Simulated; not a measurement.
# Si4Pu4, PBE: a self-consistent calculation at fixed positions

Program: an electronic-structure code (development build), plane waves with its own PAW datasets. The cell matches entry 1537742 of the Crystallography Open Database, at 1.016 times its volume per atom.

## Input

Lengths are in Å, energies in eV and positions fractional. Keys for the starting density, mixing and convergence are left out.

```yaml
crystal:
  lattice:
    - [7.97395294, 0.0, 0.0]
    - [0.0, 3.86685957, 0.0]
    - [0.0, 0.0, 5.75656479]
  atoms:
    - { symbol: Si, position: [0.028, 0.25, 0.611] }
    - { symbol: Si, position: [0.472, 0.75, 0.111] }
    - { symbol: Si, position: [0.528, 0.25, 0.889] }
    - { symbol: Si, position: [0.972, 0.75, 0.389] }
    - { symbol: Pu, position: [0.18, 0.25, 0.125] }
    - { symbol: Pu, position: [0.32, 0.75, 0.625] }
    - { symbol: Pu, position: [0.68, 0.25, 0.375] }
    - { symbol: Pu, position: [0.82, 0.75, 0.875] }
kpoints:
  mp_grid: { grid: [3, 5, 3], shift: [0.0, 0.0, 0.5] }
magnetization:
  spin_polarized: true
scf:
  occupations: { method: gaussian, width: 0.0998 }
hamiltonian:
  pseudopotentials: { kind: paw }
  xc: pbe
basis:
  ecutwfc: 420
```

## Result

- Free energy: -62834.0953 eV per cell, -7854.2619 eV per atom (its zero depends on the PAW datasets)
- Energy extrapolated to zero smearing: -62834.0277 eV per cell
- Valence electrons: 80
- k-points at the start of the run: 12
- Spin: collinear
- Total spin moment of the cell: about 23.4 μB

Electrons near each atom are the smooth valence density's integral over a sphere (radii in Å: Si 1.40, Pu 1.40). The spheres may overlap, only waves up to 11 Å⁻¹ are summed, and the values aren't ionic charges. The spin moments are the program's own, from other spheres that don't overlap.

| Atom | Electrons | Spin moment, μB |
|---|---|---|
| Si 1 | 3.61 | -0.04 |
| Si 2 | 3.61 | -0.04 |
| Si 3 | 3.61 | -0.04 |
| Si 4 | 3.61 | -0.04 |
| Pu 5 | 13.31 | 5.03 |
| Pu 6 | 13.31 | 5.03 |
| Pu 7 | 13.31 | 5.03 |
| Pu 8 | 13.31 | 5.03 |

Long-wave Fourier components of the smooth valence density, as the integral over the cell of the density times exp(-iG·r), in electrons:

| h k l | d, Å | Re | Im |
|---|---|---|---|
| 1 0 1 | 4.667 | 6.25 | 0.00 |
| 1 0 -1 | 4.667 | 6.25 | 0.00 |
| 2 0 0 | 3.987 | -18.3 | 0.00 |
| 2 0 1 | 3.278 | -17.0 | 0.00 |
| 2 0 -1 | 3.278 | 17.0 | 0.00 |
| 0 1 1 | 3.210 | -19.3 | 0.00 |
| 0 1 -1 | 3.210 | 19.3 | 0.00 |
| 1 1 1 | 2.978 | -18.3 | 0.00 |
| 1 1 -1 | 2.978 | -18.3 | 0.00 |
| 1 -1 1 | 2.978 | 18.3 | 0.00 |
| 1 -1 -1 | 2.978 | 18.3 | 0.00 |
| 0 0 2 | 2.878 | 0.50 | 0.00 |
| 2 1 0 | 2.776 | -21.8 | 0.00 |
| 2 -1 0 | 2.776 | 21.8 | 0.00 |

This state isn't known to be the ground state. An open f shell has many self-consistent states, and a run often ends in a higher one.
